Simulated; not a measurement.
# WSr2O6Co, PBEsol: a self-consistent calculation at fixed positions

Program: an electronic-structure code (development build), plane waves with its own PAW datasets. The cell is strained, with displaced atoms. It was generated, and needn't be a real material.

## Input

Lengths are in Å, energies in eV and positions fractional. Keys for the starting density, mixing and convergence are left out.

```yaml
crystal:
  lattice:
    - [-0.146663, 4.047063, 3.907599]
    - [3.86456, -0.034717, 3.795653]
    - [3.905834, 3.97639, -0.07599]
  atoms:
    - { symbol: W, position: [0.010198, 0.991475, 0.998853] }
    - { symbol: Sr, position: [0.236207, 0.263427, 0.241844] }
    - { symbol: Sr, position: [0.748061, 0.753112, 0.756827] }
    - { symbol: O, position: [0.742653, 0.262889, 0.243744] }
    - { symbol: O, position: [0.239354, 0.738584, 0.267007] }
    - { symbol: O, position: [0.265417, 0.74275, 0.748696] }
    - { symbol: O, position: [0.753698, 0.265149, 0.740446] }
    - { symbol: O, position: [0.243052, 0.237897, 0.752243] }
    - { symbol: O, position: [0.747689, 0.762419, 0.249806] }
    - { symbol: Co, position: [0.500337, 0.514471, 0.507495] }
kpoints:
  mp_grid: { grid: [4, 4, 4], shift: [0.0, 0.5, 0.0] }
magnetization:
  spin_polarized: false
scf:
  occupations: { method: cold, width: 0.0744 }
  lower_state_search: "off"
hamiltonian:
  pseudopotentials: { kind: paw }
  xc: pbesol
total_charge: 2
basis:
  ecutwfc: 420
```

## Result

- Free energy: -25727.9253 eV per cell, -2572.7925 eV per atom (its zero depends on the PAW datasets)
- Energy extrapolated to zero smearing: -25727.9263 eV per cell
- Valence electrons: 85
- k-points at the start of the run: 32
- Spin: not polarised

Electrons near each atom are the smooth valence density's integral over a sphere (radii in Å: W 1.40, Sr 1.40, O 0.95, Co 1.39). The spheres may overlap, only waves up to 11 Å⁻¹ are summed, and the values aren't ionic charges.

| Atom | Electrons |
|---|---|
| W 1 | 12.89 |
| Sr 2 | 7.94 |
| Sr 3 | 7.95 |
| O 4 | 5.54 |
| O 5 | 5.57 |
| O 6 | 5.62 |
| O 7 | 5.55 |
| O 8 | 5.63 |
| O 9 | 5.62 |
| Co 10 | 17.03 |

Long-wave Fourier components of the smooth valence density, as its integral over the cell times exp(-iG·r), in electrons:

| h k l | d, Å | Re | Im |
|---|---|---|---|
| 1 0 0 | 4.697 | -4.04 | -0.53 |
| 0 0 1 | 4.589 | -4.44 | 0.75 |
| 0 1 0 | 4.520 | -5.62 | 1.84 |
| 1 1 1 | 4.469 | -3.43 | 1.94 |
| 1 0 1 | 4.028 | 20.8 | -1.65 |
| 0 1 1 | 3.954 | 20.6 | -1.26 |
| 1 1 0 | 3.886 | 20.6 | -1.97 |
| 1 -1 0 | 2.859 | 18.7 | 1.18 |
| 1 0 -1 | 2.840 | 18.6 | 0.95 |
| 2 1 1 | 2.808 | 18.3 | -2.61 |
| 1 1 2 | 2.786 | 18.1 | -1.75 |
| 0 1 -1 | 2.785 | 18.4 | -1.19 |
| 1 2 1 | 2.708 | 17.5 | -2.86 |
| 2 0 1 | 2.451 | -7.48 | -0.19 |

This state isn't known to be the ground state.
